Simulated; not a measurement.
# Cu2Ni2Sb4, a composed functional +U: a self-consistent calculation at fixed positions

Program: an electronic-structure code (development build), plane waves with its own PAW datasets. The cell is strained, with displaced atoms. It was generated, and needn't be a real material.

## Input

Lengths are in Å, energies in eV and positions fractional. Keys for the starting density, mixing and convergence are left out.

```yaml
crystal:
  lattice:
    - [6.112155, 3.505672, -0.087489]
    - [-2.037587, 3.506023, -0.070038]
    - [-0.011067, -0.108968, 5.089524]
  atoms:
    - { symbol: Cu, position: [0.00479, 0.00298, 0.020929] }
    - { symbol: Cu, position: [0.502156, 0.497739, 0.00555] }
    - { symbol: Ni, position: [0.990864, 0.008905, 0.51465] }
    - { symbol: Ni, position: [0.506101, 0.498328, 0.500141] }
    - { symbol: Sb, position: [0.168374, 0.522285, 0.259742] }
    - { symbol: Sb, position: [0.654097, 0.992432, 0.284337] }
    - { symbol: Sb, position: [0.327262, 0.985058, 0.740505] }
    - { symbol: Sb, position: [0.834753, 0.496466, 0.721399] }
kpoints:
  mp_grid: { grid: [3, 5, 4], shift: [0.5, 0.5, 0.5] }
magnetization:
  spin_polarized: false
scf:
  occupations: { method: cold, width: 0.0162 }
  lower_state_search: "off"
hamiltonian:
  pseudopotentials: { kind: paw }
  xc: { exchange: { pbe: 0.85, slater: 0.15 }, correlation: lda }
  hubbard:
    projectors: all-electron-ortho-atomic
    sites: [{ species: Ni, l: d, u_eff: 6.72 }]
basis:
  ecutwfc: 420
```

## Result

- Free energy: -51035.4384 eV per cell, -6379.4298 eV per atom (its zero depends on the PAW datasets)
- Energy extrapolated to zero smearing: -51035.4385 eV per cell
- Valence electrons: 134
- k-points at the start of the run: 30
- Spin: not polarised

Electrons near each atom are the smooth valence density's integral over a sphere (radii in Å: Cu 1.40, Ni 1.38, Sb 1.40). The spheres may overlap, only waves up to 11 Å⁻¹ are summed, and the values aren't ionic charges.

| Atom | Electrons |
|---|---|
| Cu 1 | 18.71 |
| Cu 2 | 18.71 |
| Ni 3 | 18.05 |
| Ni 4 | 18.08 |
| Sb 5 | 13.19 |
| Sb 6 | 13.24 |
| Sb 7 | 13.16 |
| Sb 8 | 13.20 |

Eigenvalues of the Hubbard occupation matrices (for one spin):

- Ni 3 3d: 0.85 0.88 0.94 0.96 0.97
- Ni 4 3d: 0.85 0.87 0.94 0.96 0.97

Long-wave Fourier components of the smooth valence density, as the integral over the cell of the density times exp(-iG·r), in electrons:

| h k l | d, Å | Re | Im |
|---|---|---|---|
| 1 0 0 | 7.044 | -0.49 | 0.40 |
| 0 0 1 | 5.086 | -4.57 | -1.25 |
| 1 0 -1 | 4.174 | 0.72 | -5.15 |
| 1 0 1 | 4.075 | -0.21 | -3.30 |
| 0 1 0 | 4.053 | 0.02 | 1.25 |
| 1 -1 0 | 3.523 | 38.4 | -0.08 |
| 2 0 0 | 3.522 | 41.2 | -1.70 |
| 1 1 0 | 3.503 | 42.1 | -1.83 |
| 0 1 -1 | 3.225 | -1.45 | 0.21 |
| 0 1 1 | 3.117 | 0.72 | 0.33 |
| 1 1 -1 | 2.944 | -26.6 | -0.15 |
| 2 0 -1 | 2.930 | 33.9 | 1.28 |
| 1 -1 1 | 2.920 | 32.4 | -2.34 |
| 1 -1 -1 | 2.872 | -24.0 | -1.02 |

This state isn't known to be the ground state. Spin polarisation was switched off, and a magnetic state may lie much lower.
